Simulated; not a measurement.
# Ba2Ir2In8, PBE: a self-consistent calculation at fixed positions

Program: an electronic-structure code (development build), plane waves with its own PAW datasets. The cell is strained, with displaced atoms. It was generated, and needn't be a real material.

## Input

Lengths are in Å, energies in eV and positions fractional. Keys for the starting density, mixing and convergence are left out.

```yaml
crystal:
  lattice:
    - [8.715186, -0.003404, 0.00301]
    - [-0.001731, 4.435959, -0.000388]
    - [0.002754, -0.000697, 7.971338]
  atoms:
    - { symbol: Ba, position: [0.279386, 0.032434, 0.596888] }
    - { symbol: Ba, position: [0.718783, 0.006449, 0.381206] }
    - { symbol: Ir, position: [0.226058, 0.950634, 0.200432] }
    - { symbol: Ir, position: [0.802603, 0.015223, 0.818509] }
    - { symbol: In, position: [0.057215, 0.501816, 0.28599] }
    - { symbol: In, position: [0.42183, 0.50174, 0.319878] }
    - { symbol: In, position: [0.59812, 0.496489, 0.703615] }
    - { symbol: In, position: [0.943811, 0.461587, 0.708613] }
    - { symbol: In, position: [0.248632, 0.516541, 0.955237] }
    - { symbol: In, position: [0.734178, 0.50002, 0.073336] }
    - { symbol: In, position: [0.969689, 0.964204, 0.022877] }
    - { symbol: In, position: [0.505096, 0.020068, 0.986206] }
kpoints:
  mp_grid: { grid: [2, 4, 3], shift: [0.5, 0.0, 0.5] }
magnetization:
  spin_polarized: false
scf:
  occupations: { method: fermi_dirac }
  lower_state_search: "off"
hamiltonian:
  pseudopotentials: { kind: paw }
  xc: pbe
basis:
  ecutwfc: 420
```

## Result

- Free energy: -80553.6221 eV per cell, -6712.8018 eV per atom (its zero depends on the PAW datasets)
- Energy extrapolated to zero smearing: -80553.5485 eV per cell
- Valence electrons: 158
- k-points at the start of the run: 12
- Spin: not polarised

Electrons near each atom are the smooth valence density's integral over a sphere (radii in Å: Ba 1.40, Ir 1.40, In 1.40). The spheres may overlap, only waves up to 11 Å⁻¹ are summed, and the values aren't ionic charges.

| Atom | Electrons |
|---|---|
| Ba 1 | 7.41 |
| Ba 2 | 7.43 |
| Ir 3 | 15.97 |
| Ir 4 | 16.25 |
| In 5 | 11.54 |
| In 6 | 11.50 |
| In 7 | 11.46 |
| In 8 | 11.57 |
| In 9 | 11.47 |
| In 10 | 11.54 |
| In 11 | 12.01 |
| In 12 | 11.44 |

Long-wave Fourier components of the smooth valence density, as its integral over the cell times exp(-iG·r), in electrons:

| h k l | d, Å | Re | Im |
|---|---|---|---|
| 1 0 0 | 8.715 | 5.16 | 3.11 |
| 0 0 1 | 7.971 | 29.8 | -3.69 |
| 1 0 1 | 5.884 | -22.4 | 4.51 |
| 1 0 -1 | 5.880 | 33.1 | 3.28 |
| 0 1 0 | 4.436 | -2.15 | 0.98 |
| 2 0 0 | 4.358 | -10.5 | 3.78 |
| 0 0 2 | 3.986 | -14.9 | 0.57 |
| 1 -1 0 | 3.955 | -2.57 | -0.50 |
| 1 1 0 | 3.952 | 8.77 | 2.94 |
| 0 1 -1 | 3.877 | 5.06 | 3.67 |
| 0 1 1 | 3.876 | 20.5 | 4.28 |
| 2 0 1 | 3.825 | -15.5 | 4.25 |
| 2 0 -1 | 3.822 | 3.15 | -0.16 |
| 1 0 2 | 3.626 | -11.6 | -4.69 |

This state isn't known to be the ground state.
